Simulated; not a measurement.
# Fe2V4O8, a composed functional +U: a self-consistent calculation at fixed positions

Program: an electronic-structure code (development build), plane waves with its own PAW datasets. The cell is a known structure type with other elements put in, at an estimated volume. It was generated, and needn't be a real material.

## Input

Lengths are in Å, energies in eV and positions fractional. Keys for the starting density, mixing and convergence are left out.

```yaml
crystal:
  lattice:
    - [0.0, 4.1411852, 4.1411852]
    - [4.1411852, 0.0, 4.1411852]
    - [4.1411852, 4.1411852, 0.0]
  atoms:
    - { symbol: Fe, position: [0.0, 0.0, 0.0] }
    - { symbol: Fe, position: [0.25, 0.25, 0.25] }
    - { symbol: V, position: [0.625, 0.625, 0.625] }
    - { symbol: V, position: [0.125, 0.625, 0.625] }
    - { symbol: V, position: [0.625, 0.625, 0.125] }
    - { symbol: V, position: [0.625, 0.125, 0.625] }
    - { symbol: O, position: [0.394, 0.394, 0.394] }
    - { symbol: O, position: [0.432, 0.856, 0.856] }
    - { symbol: O, position: [0.394, 0.394, 0.818] }
    - { symbol: O, position: [0.856, 0.432, 0.856] }
    - { symbol: O, position: [0.818, 0.394, 0.394] }
    - { symbol: O, position: [0.856, 0.856, 0.856] }
    - { symbol: O, position: [0.394, 0.818, 0.394] }
    - { symbol: O, position: [0.856, 0.856, 0.432] }
kpoints:
  mp_grid: { grid: [4, 4, 4], shift: [0.0, 0.0, 0.0] }
magnetization:
  spin_polarized: false
scf:
  occupations: { method: fermi_dirac }
  lower_state_search: "off"
hamiltonian:
  pseudopotentials: { kind: paw }
  xc: { exchange: b88, correlation: pbe }
  hubbard:
    projectors: all-electron-ortho-atomic
    sites: [{ species: Fe, l: d, u: 4.39, j: 0.95 }]
basis:
  ecutwfc: 420
```

## Result

- Free energy: -25193.3570 eV per cell, -1799.5255 eV per atom (its zero depends on the PAW datasets)
- Energy extrapolated to zero smearing: -25193.0580 eV per cell
- Valence electrons: 132
- k-points at the start of the run: 8
- Spin: not polarised

Electrons near each atom are the smooth valence density's integral over a sphere (radii in Å: Fe 1.40, V 1.40, O 0.95). The spheres may overlap, only waves up to 11 Å⁻¹ are summed, and the values aren't ionic charges.

| Atom | Electrons |
|---|---|
| Fe 1 | 15.54 |
| Fe 2 | 15.54 |
| V 3 | 13.59 |
| V 4 | 13.59 |
| V 5 | 13.59 |
| V 6 | 13.59 |
| O 7 | 5.81 |
| O 8 | 5.81 |
| O 9 | 5.81 |
| O 10 | 5.81 |
| O 11 | 5.81 |
| O 12 | 5.81 |
| O 13 | 5.81 |
| O 14 | 5.81 |

Eigenvalues of the Hubbard occupation matrices (for one spin):

- Fe 1 3d: 0.48 0.48 0.48 0.98 0.98
- Fe 2 3d: 0.48 0.48 0.48 0.98 0.98

Long-wave Fourier components of the smooth valence density, as its integral over the cell times exp(-iG·r), in electrons:

| h k l | d, Å | Re | Im |
|---|---|---|---|
| 0 0 1 | 4.782 | -6.54 | 6.54 |
| 0 1 0 | 4.782 | -6.54 | 6.54 |
| 1 0 0 | 4.782 | -6.54 | 6.54 |
| 1 1 1 | 4.782 | -6.54 | -6.54 |
| 1 1 2 | 2.928 | 24.5 | 0.00 |
| 1 2 1 | 2.928 | 24.5 | 0.00 |
| 1 -1 0 | 2.928 | 24.5 | 0.00 |
| 2 1 1 | 2.928 | 24.5 | 0.00 |
| 0 1 -1 | 2.928 | 24.5 | 0.00 |
| 1 0 -1 | 2.928 | 24.5 | 0.00 |
| 1 2 2 | 2.497 | 19.0 | -19.0 |
| 2 1 2 | 2.497 | 19.0 | -19.0 |
| 2 2 1 | 2.497 | 19.0 | -19.0 |
| 0 1 2 | 2.497 | 19.0 | 19.0 |

A later search on this cell and these settings reached a state 45 meV per atom lower, so the state above isn't the ground state.
